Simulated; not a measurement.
# YFe2O8K3, PBE +U: a self-consistent calculation at fixed positions

Program: an electronic-structure code (development build), plane waves with its own PAW datasets. The cell is a known structure type with other elements put in, at an estimated volume. It was generated, and needn't be a real material.

## Input

Lengths are in Å, energies in eV and positions fractional. Keys for the starting density, mixing and convergence are left out.

```yaml
crystal:
  lattice:
    - [5.83652559, 0.0, 0.0]
    - [-2.91826229, 5.0545825, 0.0]
    - [0.0, 0.0, 7.56164519]
  atoms:
    - { symbol: "Y", position: [0.0, 0.0, 0.5], spin: 0.0 }
    - { symbol: Fe, position: [0.6667, 0.3333, 0.7485], spin: 4.0 }
    - { symbol: Fe, position: [0.3333, 0.6667, 0.2515], spin: 4.0 }
    - { symbol: O, position: [0.6667, 0.3333, 0.9587], spin: 0.0 }
    - { symbol: O, position: [0.3333, 0.6667, 0.0413], spin: 0.0 }
    - { symbol: O, position: [0.3504, 0.1752, 0.6735], spin: 0.0 }
    - { symbol: O, position: [0.8248, 0.1752, 0.6735], spin: 0.0 }
    - { symbol: O, position: [0.8248, 0.6496, 0.6735], spin: 0.0 }
    - { symbol: O, position: [0.1752, 0.3504, 0.3265], spin: 0.0 }
    - { symbol: O, position: [0.1752, 0.8248, 0.3265], spin: 0.0 }
    - { symbol: O, position: [0.6496, 0.8248, 0.3265], spin: 0.0 }
    - { symbol: K, position: [0.6667, 0.3333, 0.2931], spin: 0.0 }
    - { symbol: K, position: [0.3333, 0.6667, 0.7069], spin: 0.0 }
    - { symbol: K, position: [0.0, 0.0, 0.0], spin: 0.0 }
kpoints:
  mp_grid: { grid: [4, 4, 3], shift: [0.0, 0.0, 0.5] }
magnetization:
  spin_polarized: true
scf:
  occupations: { method: cold, width: 0.0145 }
  lower_state_search: "off"
hamiltonian:
  pseudopotentials: { kind: paw }
  xc: pbe
  hubbard:
    projectors: all-electron-ortho-atomic
    sites: [{ species: Fe, l: d, u_eff: 6.95 }]
basis:
  ecutwfc: 420
```

## Result

- Free energy: -21955.2802 eV per cell, -1568.2343 eV per atom (its zero depends on the PAW datasets)
- Energy extrapolated to zero smearing: -21955.2801 eV per cell
- Valence electrons: 118
- k-points at the start of the run: 17
- Spin: collinear
- Total spin moment of the cell: about 6.0 μB

Electrons near each atom are the smooth valence density's integral over a sphere (radii in Å: Y 1.40, Fe 1.40, O 0.95, K 1.40). The spheres may overlap, only waves up to 11 Å⁻¹ are summed, and the values aren't ionic charges. The spin moments are the program's own, from other spheres that don't overlap.

| Atom | Electrons | Spin moment, μB |
|---|---|---|
| Y 1 | 9.18 | 0.02 |
| Fe 2 | 18.60 | 2.51 |
| Fe 3 | 18.60 | 2.51 |
| O 4 | 5.71 | -0.06 |
| O 5 | 5.71 | -0.06 |
| O 6 | 5.73 | -0.01 |
| O 7 | 5.73 | -0.02 |
| O 8 | 5.73 | -0.01 |
| O 9 | 5.73 | -0.01 |
| O 10 | 5.73 | -0.02 |
| O 11 | 5.73 | -0.01 |
| K 12 | 7.86 | 0.00 |
| K 13 | 7.86 | 0.00 |
| K 14 | 7.80 | 0.01 |

Long-wave Fourier components of the smooth valence density, as its integral over the cell times exp(-iG·r), in electrons:

| h k l | d, Å | Re | Im |
|---|---|---|---|
| 0 0 1 | 7.562 | -10.9 | 0.00 |
| 1 0 0 | 5.055 | -7.70 | 0.00 |
| 0 1 0 | 5.055 | -7.70 | 0.00 |
| 1 -1 0 | 5.055 | -7.73 | 0.00 |
| 1 0 1 | 4.202 | -28.6 | 0.00 |
| 1 0 -1 | 4.202 | 17.6 | 0.00 |
| 0 1 1 | 4.202 | 17.6 | 0.00 |
| 0 1 -1 | 4.202 | -28.6 | 0.00 |
| 1 -1 1 | 4.202 | 17.6 | 0.00 |
| 1 -1 -1 | 4.202 | -28.7 | 0.00 |
| 0 0 2 | 3.781 | -31.3 | 0.00 |
| 0 1 2 | 3.028 | 21.2 | 0.00 |
| 0 1 -2 | 3.028 | 19.5 | 0.00 |
| 1 0 2 | 3.028 | 19.5 | 0.00 |

This state isn't known to be the ground state.
